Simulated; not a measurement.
# Nb2Mn2Cl6, BLYP: a self-consistent calculation at fixed positions

Program: an electronic-structure code (development build), plane waves with its own PAW datasets. The cell is a known structure type with other elements put in, then strained and with its atoms displaced. It was generated, and needn't be a real material.

## Input

Lengths are in Å, energies in eV and positions fractional. Keys for the starting density, mixing and convergence are left out.

```yaml
crystal:
  lattice:
    - [6.700021, -0.05994, -0.00396]
    - [-3.40192, 5.852913, 0.016014]
    - [-3.371044, 1.986217, 6.303578]
  atoms:
    - { symbol: Nb, position: [0.132689, 0.83691, 0.437385], spin: 1.0 }
    - { symbol: Nb, position: [0.823674, 0.151495, 0.541565], spin: 1.0 }
    - { symbol: Mn, position: [0.316507, 0.621699, 0.020658], spin: 4.5 }
    - { symbol: Mn, position: [0.66446, 0.348206, 0.982918], spin: 4.5 }
    - { symbol: Cl, position: [0.456964, 0.939154, 0.233943] }
    - { symbol: Cl, position: [0.058638, 0.276631, 0.209713] }
    - { symbol: Cl, position: [0.721715, 0.507977, 0.258919] }
    - { symbol: Cl, position: [0.562467, 0.053608, 0.776693] }
    - { symbol: Cl, position: [0.948104, 0.722547, 0.749721] }
    - { symbol: Cl, position: [0.295565, 0.476085, 0.723219] }
kpoints:
  mp_grid: { grid: [3, 3, 3], shift: [0.0, 0.5, 0.5] }
magnetization:
  spin_polarized: true
  magnetic_field: -287.26
scf:
  occupations: { method: fermi_dirac, width: 0.0264 }
hamiltonian:
  pseudopotentials: { kind: paw }
  xc: blyp
basis:
  ecutwfc: 420
```

## Result

- Free energy: -23454.3757 eV per cell, -2345.4376 eV per atom (its zero depends on the PAW datasets)
- Energy extrapolated to zero smearing: -23454.3696 eV per cell
- Valence electrons: 98
- k-points at the start of the run: 14
- Spin: collinear
- Total spin moment of the cell: about -8.0 μB

Electrons near each atom are the smooth valence density's integral over a sphere (radii in Å: Nb 1.40, Mn 1.40, Cl 1.28). The spheres may overlap, only waves up to 11 Å⁻¹ are summed, and the values aren't ionic charges. The spin moments are the program's own, from other spheres that don't overlap.

| Atom | Electrons | Spin moment, μB |
|---|---|---|
| Nb 1 | 11.07 | 2.10 |
| Nb 2 | 11.07 | -1.53 |
| Mn 3 | 13.96 | -3.79 |
| Mn 4 | 13.94 | -3.92 |
| Cl 5 | 6.23 | -0.03 |
| Cl 6 | 6.28 | -0.04 |
| Cl 7 | 6.29 | -0.04 |
| Cl 8 | 6.23 | -0.04 |
| Cl 9 | 6.24 | -0.04 |
| Cl 10 | 6.23 | -0.03 |

Long-wave Fourier components of the smooth valence density, as its integral over the cell times exp(-iG·r), in electrons:

| h k l | d, Å | Re | Im |
|---|---|---|---|
| 0 0 1 | 6.297 | 7.96 | -1.58 |
| 1 -1 -1 | 5.595 | -1.42 | 0.89 |
| 0 1 0 | 5.556 | -8.26 | -1.56 |
| 1 0 0 | 5.514 | -3.16 | 1.44 |
| 1 -1 0 | 4.967 | -22.4 | 0.03 |
| 0 1 1 | 4.967 | -22.5 | -2.95 |
| 1 0 -1 | 4.916 | -17.3 | -0.64 |
| 1 -1 -2 | 3.681 | -27.1 | 2.46 |
| 0 1 -1 | 3.659 | -23.1 | -2.64 |
| 1 0 1 | 3.655 | -22.6 | -3.11 |
| 1 -2 -1 | 3.385 | 24.7 | -0.61 |
| 2 -1 -1 | 3.350 | 24.3 | 5.76 |
| 1 1 0 | 3.333 | 26.9 | 6.30 |
| 0 1 2 | 3.176 | -10.5 | 0.43 |

This state isn't known to be the ground state.
